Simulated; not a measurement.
# ScNi5, PBE with spin-orbit coupling: a self-consistent calculation at fixed positions

Program: an electronic-structure code (development build), plane waves with its own PAW datasets. The cell matches entry 1538129 of the Crystallography Open Database, at 1.036 times its volume per atom.

## Input

Lengths are in Å, energies in eV and positions fractional. Keys for the starting density, mixing and convergence are left out.

```yaml
crystal:
  lattice:
    - [4.79679417, 0.0, 0.0]
    - [-2.39839708, 4.15414519, 0.0]
    - [0.0, 0.0, 3.80505191]
  atoms:
    - { symbol: Sc, position: [0.0, 0.0, 0.0] }
    - { symbol: Ni, position: [0.5, 0.0, 0.5], spin: 2, spin_axis: [0.0, 0.0, 1.0] }
    - { symbol: Ni, position: [0.5, 0.5, 0.5], spin: 2, spin_axis: [0.0, 0.0, 1.0] }
    - { symbol: Ni, position: [0.0, 0.5, 0.5], spin: 2, spin_axis: [0.0, 0.0, 1.0] }
    - { symbol: Ni, position: [0.3333, 0.6667, 0.0], spin: 2, spin_axis: [0.0, 0.0, 1.0] }
    - { symbol: Ni, position: [0.6666, 0.3333, 0.0], spin: 2, spin_axis: [0.0, 0.0, 1.0] }
kpoints:
  mp_grid: { grid: [4, 4, 5], shift: [0.0, 0.0, 0.0] }
magnetization:
  noncollinear: true
  spin_orbit: true
scf:
  occupations: { method: fermi_dirac }
hamiltonian:
  pseudopotentials: { kind: paw_fr }
  xc: pbe
basis:
  ecutwfc: 420
```

## Result

- Free energy: -31337.7717 eV per cell, -5222.9619 eV per atom (its zero depends on the PAW datasets)
- Energy extrapolated to zero smearing: -31337.6498 eV per cell
- Valence electrons: 101
- k-points at the start of the run: 30
- Spin: spinor wavefunctions, with every site's spin moment under 0.01 μB

Electrons near each atom are the smooth valence density's integral over a sphere (radii in Å: Sc 1.40, Ni 1.38). The spheres may overlap, only waves up to 11 Å⁻¹ are summed, and the values aren't ionic charges.

| Atom | Electrons |
|---|---|
| Sc 1 | 9.58 |
| Ni 2 | 17.99 |
| Ni 3 | 17.99 |
| Ni 4 | 17.99 |
| Ni 5 | 18.01 |
| Ni 6 | 18.01 |

Long-wave Fourier components of the smooth valence density, as its integral over the cell times exp(-iG·r), in electrons:

| h k l | d, Å | Re | Im |
|---|---|---|---|
| 1 0 0 | 4.154 | -22.9 | 0.00 |
| 1 -1 0 | 4.154 | -22.9 | 0.00 |
| 0 1 0 | 4.154 | -22.9 | 0.00 |
| 0 0 1 | 3.805 | -7.42 | 0.00 |
| 1 0 1 | 2.806 | 5.92 | 0.00 |
| 1 0 -1 | 2.806 | 5.92 | 0.00 |
| 1 -1 1 | 2.806 | 5.92 | 0.00 |
| 1 -1 -1 | 2.806 | 5.92 | 0.00 |
| 0 1 1 | 2.806 | 5.93 | 0.00 |
| 0 1 -1 | 2.806 | 5.93 | 0.00 |
| 2 -1 0 | 2.398 | 16.9 | 0.02 |
| 1 1 0 | 2.398 | 16.9 | 0.01 |
| 1 -2 0 | 2.398 | 16.9 | 0.01 |
| 2 0 0 | 2.077 | 25.7 | -0.01 |

This state isn't known to be the ground state.
